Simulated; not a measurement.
# PbGe4F9, a composed functional: a self-consistent calculation at fixed positions

Program: an electronic-structure code (development build), plane waves with its own PAW datasets. The cell is a known structure type with other elements put in, at an estimated volume. It was generated, and needn't be a real material.

## Input

Lengths are in Å, energies in eV and positions fractional. Keys for the starting density, mixing and convergence are left out.

```yaml
crystal:
  lattice:
    - [3.800821, 5.937227, 0.0]
    - [3.800821, -5.937227, 0.0]
    - [5.575029, 0.0, -4.358828]
  atoms:
    - { symbol: Pb, position: [0.0, 0.0, 0.0] }
    - { symbol: Ge, position: [0.3079, 0.6921, 0.0] }
    - { symbol: F, position: [0.865, 0.721, 0.512] }
    - { symbol: F, position: [0.279, 0.135, 0.488] }
    - { symbol: Ge, position: [0.6109, 0.1937, 0.3129] }
    - { symbol: Ge, position: [0.8063, 0.3891, 0.6871] }
    - { symbol: F, position: [0.755, 0.245, 0.0] }
    - { symbol: Ge, position: [0.9873, 0.0127, 0.5] }
    - { symbol: F, position: [0.144, 0.298, 0.157] }
    - { symbol: F, position: [0.702, 0.856, 0.843] }
    - { symbol: F, position: [0.446, 0.084, 0.846] }
    - { symbol: F, position: [0.916, 0.554, 0.154] }
    - { symbol: F, position: [0.488, 0.854, 0.644] }
    - { symbol: F, position: [0.146, 0.512, 0.356] }
kpoints:
  mp_grid: { grid: [4, 4, 4], shift: [0.0, 0.0, 0.5] }
magnetization:
  spin_polarized: false
scf:
  occupations: { method: fermi_dirac }
  lower_state_search: "off"
hamiltonian:
  pseudopotentials: { kind: paw }
  xc:
    exchange: { pbe: { weight: 1.0, kappa: 1.297, mu: 0.1171 } }
    correlation: { pbe: { weight: 1.0, beta: 0.037 } }
basis:
  ecutwfc: 420
```

## Result

- Free energy: -35971.5103 eV per cell, -2569.3936 eV per atom (its zero depends on the PAW datasets)
- Energy extrapolated to zero smearing: -35971.4564 eV per cell
- Valence electrons: 133
- k-points at the start of the run: 20
- Spin: not polarised

Electrons near each atom are the smooth valence density's integral over a sphere (radii in Å: Pb 1.40, Ge 1.40, F 0.96). The spheres may overlap, only waves up to 11 Å⁻¹ are summed, and the values aren't ionic charges.

| Atom | Electrons |
|---|---|
| Pb 1 | 11.90 |
| Ge 2 | 14.96 |
| F 3 | 6.81 |
| F 4 | 6.81 |
| Ge 5 | 14.13 |
| Ge 6 | 14.13 |
| F 7 | 6.86 |
| Ge 8 | 15.20 |
| F 9 | 6.86 |
| F 10 | 6.86 |
| F 11 | 6.79 |
| F 12 | 6.79 |
| F 13 | 6.88 |
| F 14 | 6.88 |

Long-wave Fourier components of the smooth valence density, as its integral over the cell times exp(-iG·r), in electrons:

| h k l | d, Å | Re | Im |
|---|---|---|---|
| 0 1 1 | 5.961 | -16.4 | 17.1 |
| 1 0 1 | 5.961 | -16.4 | -17.1 |
| 1 -1 0 | 5.937 | -15.0 | -1.32 |
| 0 0 1 | 4.359 | 1.13 | 0.00 |
| 0 1 0 | 4.356 | 14.6 | -9.55 |
| 1 0 0 | 4.356 | 14.6 | 9.55 |
| 1 1 1 | 3.520 | 33.0 | 0.00 |
| 1 -1 1 | 3.514 | -11.2 | 13.6 |
| 1 -1 -1 | 3.514 | -11.2 | 13.6 |
| 1 1 2 | 3.446 | 1.90 | 0.00 |
| 1 -2 -1 | 3.433 | 4.33 | -7.16 |
| 2 -1 1 | 3.433 | 4.33 | -7.16 |
| 0 1 2 | 3.031 | 22.1 | 28.0 |
| 1 0 2 | 3.031 | 22.1 | -28.0 |

This state isn't known to be the ground state.
